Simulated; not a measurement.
# Sb4As2S4, PBEsol: a self-consistent calculation at fixed positions

Program: an electronic-structure code (development build), plane waves with its own PAW datasets. The cell matches entry 9001702 of the Crystallography Open Database, at 1.006 times its volume per atom.

## Input

Lengths are in Å, energies in eV and positions fractional. Keys for the starting density, mixing and convergence are left out.

```yaml
crystal:
  lattice:
    - [0.0, 3.967088, 0.0]
    - [5.385981, -1.983544, 0.0]
    - [-0.047256, 1.983544, -11.319719]
  atoms:
    - { symbol: Sb, position: [0.9548, 0.7341, 0.8245] }
    - { symbol: Sb, position: [0.0452, 0.2659, 0.1755] }
    - { symbol: Sb, position: [0.8119, 0.2259, 0.6021] }
    - { symbol: Sb, position: [0.1881, 0.7741, 0.3979] }
    - { symbol: As, position: [0.3942, 0.7728, 0.9844] }
    - { symbol: As, position: [0.6058, 0.2272, 0.0156] }
    - { symbol: S, position: [0.2114, 0.1852, 0.7624] }
    - { symbol: S, position: [0.7886, 0.8148, 0.2376] }
    - { symbol: S, position: [0.5937, 0.779, 0.5916] }
    - { symbol: S, position: [0.4063, 0.221, 0.4084] }
kpoints:
  mp_grid: { grid: [5, 4, 2], shift: [0.0, 0.5, 0.0] }
magnetization:
  spin_polarized: false
scf:
  occupations: { method: fermi_dirac }
  lower_state_search: "off"
hamiltonian:
  pseudopotentials: { kind: paw }
  xc: pbesol
total_charge: -2
basis:
  ecutwfc: 420
```

## Result

- Free energy: -38780.6991 eV per cell, -3878.0699 eV per atom (its zero depends on the PAW datasets)
- Energy extrapolated to zero smearing: -38780.6229 eV per cell
- Valence electrons: 116
- k-points at the start of the run: 20
- Spin: not polarised

Electrons near each atom are the smooth valence density's integral over a sphere (radii in Å: Sb 1.40, As 1.40, S 1.32). The spheres may overlap, only waves up to 11 Å⁻¹ are summed, and the values aren't ionic charges.

| Atom | Electrons |
|---|---|
| Sb 1 | 13.14 |
| Sb 2 | 13.14 |
| Sb 3 | 13.08 |
| Sb 4 | 13.08 |
| As 5 | 14.08 |
| As 6 | 14.08 |
| S 7 | 5.32 |
| S 8 | 5.32 |
| S 9 | 5.34 |
| S 10 | 5.34 |

Long-wave Fourier components of the smooth valence density, as its integral over the cell times exp(-iG·r), in electrons:

| h k l | d, Å | Re | Im |
|---|---|---|---|
| 0 0 1 | 11.320 | 10.2 | 0.00 |
| 0 0 2 | 5.660 | 12.5 | 0.00 |
| 0 1 0 | 5.386 | 10.2 | 0.00 |
| 0 1 -1 | 4.871 | 4.81 | 0.00 |
| 0 1 1 | 4.856 | -7.64 | 0.00 |
| 0 1 -2 | 3.910 | 36.9 | 0.00 |
| 0 1 2 | 3.894 | -30.6 | 0.00 |
| 0 0 3 | 3.773 | 7.96 | 0.00 |
| 1 0 0 | 3.674 | 5.58 | 0.00 |
| 1 -1 1 | 3.674 | 5.58 | 0.00 |
| 1 0 1 | 3.672 | -20.5 | 0.00 |
| 1 -1 0 | 3.672 | -20.5 | 0.00 |
| 1 0 -1 | 3.341 | 0.07 | 0.00 |
| 1 -1 2 | 3.341 | 0.08 | 0.00 |

This state isn't known to be the ground state.
